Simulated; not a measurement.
# Co2B6V2, r2SCAN: a self-consistent calculation at fixed positions

Program: an electronic-structure code (development build), plane waves with its own PAW datasets. The cell is strained, with displaced atoms. It was generated, and needn't be a real material.

## Input

Lengths are in Å, energies in eV and positions fractional. Keys for the starting density, mixing and convergence are left out.

```yaml
crystal:
  lattice:
    - [3.145573, -0.017999, -0.013361]
    - [1.624742, -8.828529, 0.146397]
    - [0.013097, 0.051985, -2.964274]
  atoms:
    - { symbol: Co, position: [0.263113, 0.586536, 0.750327] }
    - { symbol: Co, position: [0.842523, 0.413634, 0.227498] }
    - { symbol: B, position: [0.69183, 0.690563, 0.740215] }
    - { symbol: B, position: [0.374182, 0.296643, 0.227544] }
    - { symbol: V, position: [0.909345, 0.135845, 0.698657] }
    - { symbol: V, position: [0.038184, 0.856661, 0.28383] }
    - { symbol: B, position: [0.375839, 0.342557, 0.671912] }
    - { symbol: B, position: [0.677553, 0.648307, 0.243966] }
    - { symbol: B, position: [0.546713, 0.937723, 0.75383] }
    - { symbol: B, position: [0.517064, 0.037185, 0.217481] }
kpoints:
  mp_grid: { grid: [6, 2, 6], shift: [0.0, 0.5, 0.5] }
magnetization:
  spin_polarized: false
scf:
  occupations: { method: fermi_dirac, width: 0.0541 }
  lower_state_search: "off"
hamiltonian:
  pseudopotentials: { kind: paw }
  xc: r2scan
basis:
  ecutwfc: 500
```

## Result

- Free energy: -17037.1567 eV per cell, -1703.7157 eV per atom (its zero depends on the PAW datasets)
- Energy extrapolated to zero smearing: -17037.1363 eV per cell
- Valence electrons: 78
- k-points at the start of the run: 36
- Spin: not polarised

Electrons near each atom are the smooth valence density's integral over a sphere (radii in Å: Co 1.39, B 1.15, V 1.40). The spheres may overlap, only waves up to 11 Å⁻¹ are summed, and the values aren't ionic charges.

| Atom | Electrons |
|---|---|
| Co 1 | 17.84 |
| Co 2 | 17.70 |
| B 3 | 4.10 |
| B 4 | 3.98 |
| V 5 | 12.52 |
| V 6 | 12.70 |
| B 7 | 3.74 |
| B 8 | 3.74 |
| B 9 | 3.42 |
| B 10 | 3.41 |

Long-wave Fourier components of the smooth valence density, as its integral over the cell times exp(-iG·r), in electrons:

| h k l | d, Å | Re | Im |
|---|---|---|---|
| 0 1 0 | 8.815 | -12.1 | 0.63 |
| 0 2 0 | 4.407 | 8.53 | 0.01 |
| 1 1 0 | 3.103 | 16.4 | 1.34 |
| 1 0 0 | 3.090 | 15.3 | 1.83 |
| 0 0 1 | 2.963 | -2.84 | -0.27 |
| 0 3 0 | 2.938 | -6.00 | -0.08 |
| 0 1 -1 | 2.839 | -1.53 | -0.03 |
| 1 2 0 | 2.787 | -11.0 | 6.24 |
| 0 1 1 | 2.779 | -5.70 | 0.03 |
| 1 -1 0 | 2.760 | -9.14 | 5.83 |
| 0 2 -1 | 2.500 | -30.2 | 1.12 |
| 0 2 1 | 2.420 | 32.9 | 2.21 |
| 1 3 0 | 2.361 | 9.58 | -9.00 |
| 1 -2 0 | 2.333 | 10.2 | -7.05 |

This state isn't known to be the ground state.
